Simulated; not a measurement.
# Ga3Ru3, r2SCAN: a self-consistent calculation at fixed positions

Program: an electronic-structure code (development build), plane waves with its own PAW datasets. The cell is a slab in vacuum. It was generated, and needn't be a real material.

## Input

Lengths are in Å, energies in eV and positions fractional. Keys for the starting density, mixing and convergence are left out.

```yaml
crystal:
  lattice:
    - [3.030325, 0.0, 0.0]
    - [0.012672, 3.020077, 0.0]
    - [0.0, 0.0, 24.61883297]
  atoms:
    - { symbol: Ga, position: [0.02363, 0.009228, 0.34526413] }
    - { symbol: Ga, position: [0.002771, 0.985085, 0.46821837] }
    - { symbol: Ga, position: [0.002577, 0.994467, 0.59229118] }
    - { symbol: Ru, position: [0.513351, 0.50804, 0.40598168] }
    - { symbol: Ru, position: [0.4903, 0.477902, 0.53067539] }
    - { symbol: Ru, position: [0.502623, 0.48309, 0.65473587] }
kpoints:
  mp_grid: { grid: [6, 6, 1], shift: [0.0, 0.0, 0.0] }
magnetization:
  spin_polarized: false
scf:
  occupations: { method: fermi_dirac }
  lower_state_search: "off"
hamiltonian:
  pseudopotentials: { kind: paw }
  xc: r2scan
efield:
  axis: 3
  dipole_correction: true
basis:
  ecutwfc: 500
```

## Result

- Free energy: -29041.7039 eV per cell, -4840.2840 eV per atom (its zero depends on the PAW datasets)
- Energy extrapolated to zero smearing: -29041.5938 eV per cell
- Valence electrons: 87
- k-points at the start of the run: 20
- Spin: not polarised

Electrons near each atom are the smooth valence density's integral over a sphere (radii in Å: Ga 1.40, Ru 1.40). The spheres may overlap, only waves up to 11 Å⁻¹ are summed, and the values aren't ionic charges.

| Atom | Electrons |
|---|---|
| Ga 1 | 12.02 |
| Ga 2 | 12.41 |
| Ga 3 | 12.39 |
| Ru 4 | 15.36 |
| Ru 5 | 15.32 |
| Ru 6 | 14.92 |

Long-wave Fourier components of the smooth valence density, as the integral over the cell of the density times exp(-iG·r), in electrons:

| h k l | d, Å | Re | Im |
|---|---|---|---|
| 0 0 1 | 24.619 | -68.4 | 1.17 |
| 0 0 2 | 12.309 | 26.7 | -0.81 |
| 0 0 3 | 8.206 | 8.87 | -0.70 |
| 0 0 4 | 6.155 | -18.7 | 1.49 |
| 0 0 5 | 4.924 | 6.72 | -0.35 |
| 0 0 6 | 4.103 | 7.95 | -1.84 |
| 0 0 7 | 3.517 | -10.3 | 3.02 |
| 0 0 8 | 3.077 | 1.09 | -2.19 |
| 1 0 0 | 3.030 | -1.92 | -1.28 |
| 0 1 0 | 3.020 | -1.73 | -1.24 |
| 1 0 1 | 3.008 | 0.80 | -7.68 |
| 1 0 -1 | 3.008 | 2.03 | 9.39 |
| 0 1 1 | 2.998 | 2.23 | -7.82 |
| 0 1 -1 | 2.998 | 0.35 | 9.20 |

This state isn't known to be the ground state.
